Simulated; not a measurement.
# Sb2Ca4, PBE: a self-consistent calculation at fixed positions

Program: an electronic-structure code (development build), plane waves with its own PAW datasets. The cell is strained, with displaced atoms. It was generated, and needn't be a real material.

## Input

Lengths are in Å, energies in eV and positions fractional. Keys for the starting density, mixing and convergence are left out.

```yaml
crystal:
  lattice:
    - [-0.031324, 4.748859, 0.012297]
    - [4.751868, -0.031324, 0.01743]
    - [2.329816, 2.337281, -8.198556]
  atoms:
    - { symbol: Sb, position: [0.160341, 0.120407, 0.744566] }
    - { symbol: Ca, position: [0.657402, 0.678951, 0.674305] }
    - { symbol: Ca, position: [0.355196, 0.303795, 0.337415] }
    - { symbol: Ca, position: [0.510791, 0.015844, 0.995962] }
    - { symbol: Ca, position: [0.011403, 0.481462, 0.996418] }
    - { symbol: Sb, position: [0.863569, 0.869963, 0.29962] }
kpoints:
  mp_grid: { grid: [4, 4, 3], shift: [0.5, 0.5, 0.0] }
magnetization:
  spin_polarized: false
scf:
  occupations: { method: fermi_dirac, width: 0.1035 }
  lower_state_search: "off"
hamiltonian:
  pseudopotentials: { kind: paw }
  xc: pbe
basis:
  ecutwfc: 420
```

## Result

- Free energy: -20241.3940 eV per cell, -3373.5657 eV per atom (its zero depends on the PAW datasets)
- Energy extrapolated to zero smearing: -20241.3704 eV per cell
- Valence electrons: 70
- k-points at the start of the run: 24
- Spin: not polarised

Electrons near each atom are the smooth valence density's integral over a sphere (radii in Å: Sb 1.40, Ca 1.40). The spheres may overlap, only waves up to 11 Å⁻¹ are summed, and the values aren't ionic charges.

| Atom | Electrons |
|---|---|
| Sb 1 | 13.26 |
| Ca 2 | 8.40 |
| Ca 3 | 8.37 |
| Ca 4 | 8.50 |
| Ca 5 | 8.50 |
| Sb 6 | 13.20 |

Long-wave Fourier components of the smooth valence density, as its integral over the cell times exp(-iG·r), in electrons:

| h k l | d, Å | Re | Im |
|---|---|---|---|
| 0 0 1 | 8.213 | 4.53 | 1.40 |
| 0 1 0 | 4.573 | 10.9 | -1.39 |
| 1 0 0 | 4.568 | 5.29 | -0.73 |
| 0 1 1 | 4.555 | 4.28 | -3.21 |
| 1 0 1 | 4.555 | 9.50 | -3.03 |
| 0 0 2 | 4.107 | -13.3 | 7.00 |
| 0 1 -1 | 3.602 | -4.10 | -3.08 |
| 1 0 -1 | 3.597 | -5.78 | -1.21 |
| 1 0 2 | 3.578 | -3.49 | 4.42 |
| 0 1 2 | 3.575 | -5.43 | 2.97 |
| 1 -1 0 | 3.381 | 19.2 | -2.20 |
| 1 1 1 | 3.337 | 19.2 | -3.39 |
| 1 -1 1 | 3.128 | -19.5 | 1.78 |
| 1 -1 -1 | 3.125 | -20.3 | 1.12 |

This state isn't known to be the ground state.
